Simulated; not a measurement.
# Be16As15, r2SCAN: a self-consistent calculation at fixed positions

Program: an electronic-structure code (development build), plane waves with its own PAW datasets. The cell is a crystal's, with a point defect. It was generated, and needn't be a real material.

## Input

Lengths are in Å, energies in eV and positions fractional. Keys for the starting density, mixing and convergence are left out.

```yaml
crystal:
  lattice:
    - [10.675764, 0.059841, -0.073737]
    - [0.037179, 6.553771, -0.08098]
    - [-0.040948, -0.072381, 5.768171]
  atoms:
    - { symbol: Be, position: [0.006332, 0.09071, 0.279189] }
    - { symbol: Be, position: [0.028992, 0.584464, 0.240228] }
    - { symbol: Be, position: [0.505112, 0.066649, 0.215917] }
    - { symbol: Be, position: [0.530334, 0.603796, 0.173846] }
    - { symbol: Be, position: [0.225572, 0.375684, 0.715817] }
    - { symbol: Be, position: [0.239648, 0.865367, 0.721936] }
    - { symbol: Be, position: [0.735751, 0.360862, 0.688697] }
    - { symbol: Be, position: [0.74156, 0.851814, 0.701348] }
    - { symbol: Be, position: [0.257443, 0.133144, 0.272391] }
    - { symbol: Be, position: [0.227567, 0.644622, 0.296562] }
    - { symbol: Be, position: [0.750613, 0.172092, 0.263047] }
    - { symbol: Be, position: [0.759621, 0.610341, 0.298788] }
    - { symbol: Be, position: [0.482386, 0.329661, 0.761106] }
    - { symbol: Be, position: [0.489237, 0.890451, 0.80138] }
    - { symbol: Be, position: [0.996848, 0.359595, 0.862595] }
    - { symbol: Be, position: [0.002891, 0.85654, 0.812455] }
    - { symbol: As, position: [0.089854, 0.100326, 0.552393] }
    - { symbol: As, position: [0.083169, 0.655255, 0.562919] }
    - { symbol: As, position: [0.614149, 0.115781, 0.592759] }
    - { symbol: As, position: [0.589, 0.614732, 0.60685] }
    - { symbol: As, position: [0.150024, 0.374772, 0.059826] }
    - { symbol: As, position: [0.163166, 0.883258, 0.037106] }
    - { symbol: As, position: [0.651845, 0.40684, 0.1503] }
    - { symbol: As, position: [0.676819, 0.902901, 0.050445] }
    - { symbol: As, position: [0.327679, 0.139325, 0.923127] }
    - { symbol: As, position: [0.38751, 0.601547, 0.877379] }
    - { symbol: As, position: [0.842791, 0.13172, 0.905892] }
    - { symbol: As, position: [0.850486, 0.613798, 0.899301] }
    - { symbol: As, position: [0.434634, 0.896445, 0.395796] }
    - { symbol: As, position: [0.916013, 0.411584, 0.436426] }
    - { symbol: As, position: [0.888864, 0.887135, 0.386726] }
kpoints:
  mp_grid: { grid: [2, 3, 3], shift: [0.5, 0.0, 0.5] }
magnetization:
  spin_polarized: false
scf:
  occupations: { method: fermi_dirac }
  lower_state_search: "off"
hamiltonian:
  pseudopotentials: { kind: paw }
  xc: r2scan
basis:
  ecutwfc: 500
```

## Result

- Free energy: -74442.4122 eV per cell, -2401.3681 eV per atom (its zero depends on the PAW datasets)
- Energy extrapolated to zero smearing: -74442.2665 eV per cell
- Valence electrons: 257
- k-points at the start of the run: 9
- Spin: not polarised

Electrons near each atom are the smooth valence density's integral over a sphere (radii in Å: Be 1.31, As 1.40). The spheres may overlap, only waves up to 11 Å⁻¹ are summed, and the values aren't ionic charges.

| Atom | Electrons |
|---|---|
| Be 1 | 3.00 |
| Be 2 | 2.75 |
| Be 3 | 2.88 |
| Be 4 | 2.54 |
| Be 5 | 2.05 |
| Be 6 | 2.29 |
| Be 7 | 2.23 |
| Be 8 | 2.36 |
| Be 9 | 2.03 |
| Be 10 | 1.93 |
| Be 11 | 2.48 |
| Be 12 | 2.47 |
| Be 13 | 2.12 |
| Be 14 | 2.14 |
| Be 15 | 2.32 |
| Be 16 | 2.29 |
| As 17 | 14.56 |
| As 18 | 14.66 |
| As 19 | 14.49 |
| As 20 | 14.30 |
| As 21 | 14.67 |
| As 22 | 14.59 |
| As 23 | 14.75 |
| As 24 | 14.43 |
| As 25 | 14.52 |
| As 26 | 14.36 |
| As 27 | 14.40 |
| As 28 | 14.33 |
| As 29 | 14.52 |
| As 30 | 14.46 |
| As 31 | 14.40 |

Long-wave Fourier components of the smooth valence density, as its integral over the cell times exp(-iG·r), in electrons:

| h k l | d, Å | Re | Im |
|---|---|---|---|
| 1 0 0 | 10.675 | 12.3 | 15.0 |
| 0 1 0 | 6.552 | 10.0 | 9.15 |
| 0 0 1 | 5.766 | 9.75 | 10.4 |
| 1 1 0 | 5.612 | -4.19 | -12.0 |
| 1 -1 0 | 5.557 | -5.10 | -0.15 |
| 2 0 0 | 5.337 | 0.52 | -14.3 |
| 1 0 -1 | 5.103 | -14.7 | -4.27 |
| 1 0 1 | 5.045 | -3.44 | -16.5 |
| 0 1 -1 | 4.383 | -5.04 | -3.83 |
| 0 1 1 | 4.277 | -5.13 | -14.7 |
| 2 1 0 | 4.160 | -14.5 | 13.5 |
| 2 -1 0 | 4.116 | -2.35 | -10.1 |
| 1 1 -1 | 4.080 | 3.08 | 1.23 |
| 1 -1 1 | 4.029 | 11.5 | 9.77 |

This state isn't known to be the ground state.
